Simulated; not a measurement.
# Ti3Mn3Ge3, r2SCAN: a self-consistent calculation at fixed positions

Program: an electronic-structure code (development build), plane waves with its own PAW datasets. The cell is a known structure type with other elements put in, at an estimated volume. It was generated, and needn't be a real material.

## Input

Lengths are in Å, energies in eV and positions fractional. Keys for the starting density, mixing and convergence are left out.

```yaml
crystal:
  lattice:
    - [6.353339, 0.0, 0.0]
    - [-3.176669, 5.502154, 0.0]
    - [0.0, 0.0, 3.5183]
  atoms:
    - { symbol: Ti, position: [0.589, 0.0, 0.5] }
    - { symbol: Ti, position: [0.411, 0.411, 0.5] }
    - { symbol: Ti, position: [0.0, 0.589, 0.5] }
    - { symbol: Mn, position: [0.242, 0.0, 0.0] }
    - { symbol: Mn, position: [0.758, 0.758, 0.0] }
    - { symbol: Mn, position: [0.0, 0.242, 0.0] }
    - { symbol: Ge, position: [0.3333, 0.6667, 0.0] }
    - { symbol: Ge, position: [0.6667, 0.3333, 0.0] }
    - { symbol: Ge, position: [0.0, 0.0, 0.5] }
kpoints:
  mp_grid: { grid: [3, 3, 5], shift: [0.0, 0.0, 0.5] }
magnetization:
  spin_polarized: false
scf:
  occupations: { method: fermi_dirac, width: 0.015 }
  lower_state_search: "off"
hamiltonian:
  pseudopotentials: { kind: paw }
  xc: r2scan
basis:
  ecutwfc: 500
```

## Result

- Free energy: -32136.7742 eV per cell, -3570.7527 eV per atom (its zero depends on the PAW datasets)
- Energy extrapolated to zero smearing: -32136.7719 eV per cell
- Valence electrons: 123
- k-points at the start of the run: 12
- Spin: not polarised

Electrons near each atom are the smooth valence density's integral over a sphere (radii in Å: Ti 1.40, Mn 1.40, Ge 1.40). The spheres may overlap, only waves up to 11 Å⁻¹ are summed, and the values aren't ionic charges.

| Atom | Electrons |
|---|---|
| Ti 1 | 11.04 |
| Ti 2 | 11.04 |
| Ti 3 | 11.04 |
| Mn 4 | 15.00 |
| Mn 5 | 15.00 |
| Mn 6 | 15.00 |
| Ge 7 | 13.53 |
| Ge 8 | 13.53 |
| Ge 9 | 13.85 |

Long-wave Fourier components of the smooth valence density, as the integral over the cell of the density times exp(-iG·r), in electrons:

| h k l | d, Å | Re | Im |
|---|---|---|---|
| 0 1 0 | 5.502 | 7.63 | 0.00 |
| 1 0 0 | 5.502 | 7.63 | 0.00 |
| 1 -1 0 | 5.502 | 7.62 | 0.00 |
| 0 0 1 | 3.518 | 20.4 | 0.00 |
| 1 1 0 | 3.177 | 10.8 | -5.58 |
| 1 -2 0 | 3.177 | 10.8 | -5.58 |
| 2 -1 0 | 3.177 | 10.8 | 5.58 |
| 0 1 1 | 2.964 | -2.85 | 0.00 |
| 0 1 -1 | 2.964 | -2.85 | 0.00 |
| 1 0 1 | 2.964 | -2.85 | 0.00 |
| 1 0 -1 | 2.964 | -2.85 | 0.00 |
| 1 -1 1 | 2.964 | -2.86 | 0.00 |
| 1 -1 -1 | 2.964 | -2.86 | 0.00 |
| 0 2 0 | 2.751 | 2.85 | 0.00 |

This state isn't known to be the ground state. Spin polarisation was switched off, and a magnetic state may lie much lower.
